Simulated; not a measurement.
# H4Se8, a composed functional: a self-consistent calculation at fixed positions

Program: an electronic-structure code (development build), plane waves with its own PAW datasets. The cell is a known structure type with other elements put in, at an estimated volume, with no exact symmetry. It was generated, and needn't be a real material.

## Input

Lengths are in Å, energies in eV and positions fractional. Keys for the starting density, mixing and convergence are left out.

```yaml
crystal:
  lattice:
    - [5.76724404, 0.00233637, -0.00065142]
    - [0.00233637, 5.75936298, 0.00320832]
    - [-0.00065142, 0.00320832, 5.7625652]
  atoms:
    - { symbol: H, position: [0.99425, 0.982323, 0.017269] }
    - { symbol: H, position: [0.504033, 0.988196, 0.519257] }
    - { symbol: H, position: [0.496163, 0.491145, 0.011317] }
    - { symbol: H, position: [0.969717, 0.48529, 0.491114] }
    - { symbol: Se, position: [0.368662, 0.406989, 0.37928] }
    - { symbol: Se, position: [0.114174, 0.593552, 0.862593] }
    - { symbol: Se, position: [0.858621, 0.119928, 0.602112] }
    - { symbol: Se, position: [0.582894, 0.898996, 0.09632] }
    - { symbol: Se, position: [0.624449, 0.627539, 0.624574] }
    - { symbol: Se, position: [0.882019, 0.411051, 0.120153] }
    - { symbol: Se, position: [0.11604, 0.889558, 0.380647] }
    - { symbol: Se, position: [0.414072, 0.147575, 0.881668] }
kpoints:
  mp_grid: { grid: [3, 3, 3], shift: [0.0, 0.5, 0.0] }
magnetization:
  spin_polarized: false
scf:
  occupations: { method: gaussian, width: 0.0635 }
  lower_state_search: "off"
hamiltonian:
  pseudopotentials: { kind: paw }
  xc: { exchange: { rpw86: 0.43, pbe: 0.57 }, correlation: pbe }
basis:
  ecutwfc: 420
```

## Result

- Free energy: -43922.4048 eV per cell, -3660.2004 eV per atom (its zero depends on the PAW datasets)
- Energy extrapolated to zero smearing: -43922.3966 eV per cell
- Valence electrons: 132
- k-points at the start of the run: 14
- Spin: not polarised

Electrons near each atom are the smooth valence density's integral over a sphere (radii in Å: H 0.66, Se 1.40). The spheres may overlap, only waves up to 11 Å⁻¹ are summed, and the values aren't ionic charges.

| Atom | Electrons |
|---|---|
| H 1 | 0.46 |
| H 2 | 0.47 |
| H 3 | 0.48 |
| H 4 | 0.48 |
| Se 5 | 14.82 |
| Se 6 | 14.93 |
| Se 7 | 14.85 |
| Se 8 | 15.07 |
| Se 9 | 14.85 |
| Se 10 | 14.94 |
| Se 11 | 14.83 |
| Se 12 | 15.11 |

Long-wave Fourier components of the smooth valence density, as its integral over the cell times exp(-iG·r), in electrons:

| h k l | d, Å | Re | Im |
|---|---|---|---|
| 1 0 0 | 5.767 | -3.46 | 1.34 |
| 0 0 1 | 5.763 | -0.42 | 1.53 |
| 0 1 0 | 5.759 | -4.32 | -0.83 |
| 1 1 0 | 4.077 | -3.90 | 4.39 |
| 1 0 -1 | 4.077 | -0.57 | 2.27 |
| 1 0 1 | 4.076 | -8.81 | -2.68 |
| 0 1 1 | 4.076 | -0.60 | -3.16 |
| 1 -1 0 | 4.074 | -5.49 | 1.64 |
| 0 1 -1 | 4.071 | -1.95 | -0.64 |
| 1 1 1 | 3.329 | -42.5 | -2.86 |
| 1 -1 -1 | 3.328 | -32.8 | -2.94 |
| 1 1 -1 | 3.327 | -32.6 | 4.03 |
| 1 -1 1 | 3.325 | -36.2 | -3.84 |
| 2 0 0 | 2.884 | 13.3 | 0.33 |

This state isn't known to be the ground state.
